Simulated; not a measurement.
# As2Ge4, revPBE with spin-orbit coupling: a self-consistent calculation at fixed positions

Program: an electronic-structure code (development build), plane waves with its own PAW datasets. The cell is a known structure type with other elements put in, then strained and with its atoms displaced. It was generated, and needn't be a real material.

## Input

Lengths are in Å, energies in eV and positions fractional. Keys for the starting density, mixing and convergence are left out.

```yaml
crystal:
  lattice:
    - [3.823793, 0.037643, -0.06985]
    - [1.837881, -7.692113, -0.132448]
    - [0.069199, -0.049136, -3.8213]
  atoms:
    - { symbol: As, position: [0.034091, 0.827549, 0.833619] }
    - { symbol: As, position: [0.947793, 0.22309, 0.276151] }
    - { symbol: Ge, position: [0.713829, 0.511623, 0.709527] }
    - { symbol: Ge, position: [0.198229, 0.498515, 0.286072] }
    - { symbol: Ge, position: [0.42097, 0.118392, 0.811533] }
    - { symbol: Ge, position: [0.483208, 0.857699, 0.272823] }
kpoints:
  mp_grid: { grid: [5, 3, 5], shift: [0.0, 0.0, 0.5] }
magnetization:
  noncollinear: true
  spin_orbit: true
scf:
  occupations: { method: fermi_dirac, width: 0.0669 }
hamiltonian:
  pseudopotentials: { kind: paw_fr }
  xc: revpbe
basis:
  ecutwfc: 420
```

## Result

- Free energy: -26914.9612 eV per cell, -4485.8269 eV per atom (its zero depends on the PAW datasets)
- Energy extrapolated to zero smearing: -26914.9398 eV per cell
- Valence electrons: 86
- k-points at the start of the run: 38
- Spin: spinor wavefunctions, with every site's spin moment under 0.01 μB

Electrons near each atom are the smooth valence density's integral over a sphere (radii in Å: As 1.40, Ge 1.40). The spheres may overlap, only waves up to 11 Å⁻¹ are summed, and the values aren't ionic charges.

| Atom | Electrons |
|---|---|
| As 1 | 14.05 |
| As 2 | 14.05 |
| Ge 3 | 12.86 |
| Ge 4 | 12.92 |
| Ge 5 | 12.80 |
| Ge 6 | 12.89 |

Long-wave Fourier components of the smooth valence density, as its integral over the cell times exp(-iG·r), in electrons:

| h k l | d, Å | Re | Im |
|---|---|---|---|
| 0 1 0 | 7.708 | 0.59 | 0.75 |
| 0 2 0 | 3.854 | 2.90 | 4.11 |
| 0 0 1 | 3.818 | 1.23 | -2.18 |
| 1 0 0 | 3.727 | 2.73 | -4.71 |
| 1 1 0 | 3.692 | -5.34 | -8.12 |
| 0 1 1 | 3.458 | 3.85 | 5.97 |
| 0 1 -1 | 3.387 | 14.3 | -0.72 |
| 1 -1 0 | 3.096 | -9.09 | -2.10 |
| 1 2 0 | 3.037 | -11.5 | 2.58 |
| 0 2 1 | 2.748 | 3.91 | 6.74 |
| 1 1 1 | 2.711 | -6.85 | 8.96 |
| 1 0 1 | 2.707 | -7.89 | -7.35 |
| 0 2 -1 | 2.678 | -13.6 | -6.56 |
| 1 0 -1 | 2.628 | 10.2 | 0.77 |

This state isn't known to be the ground state.
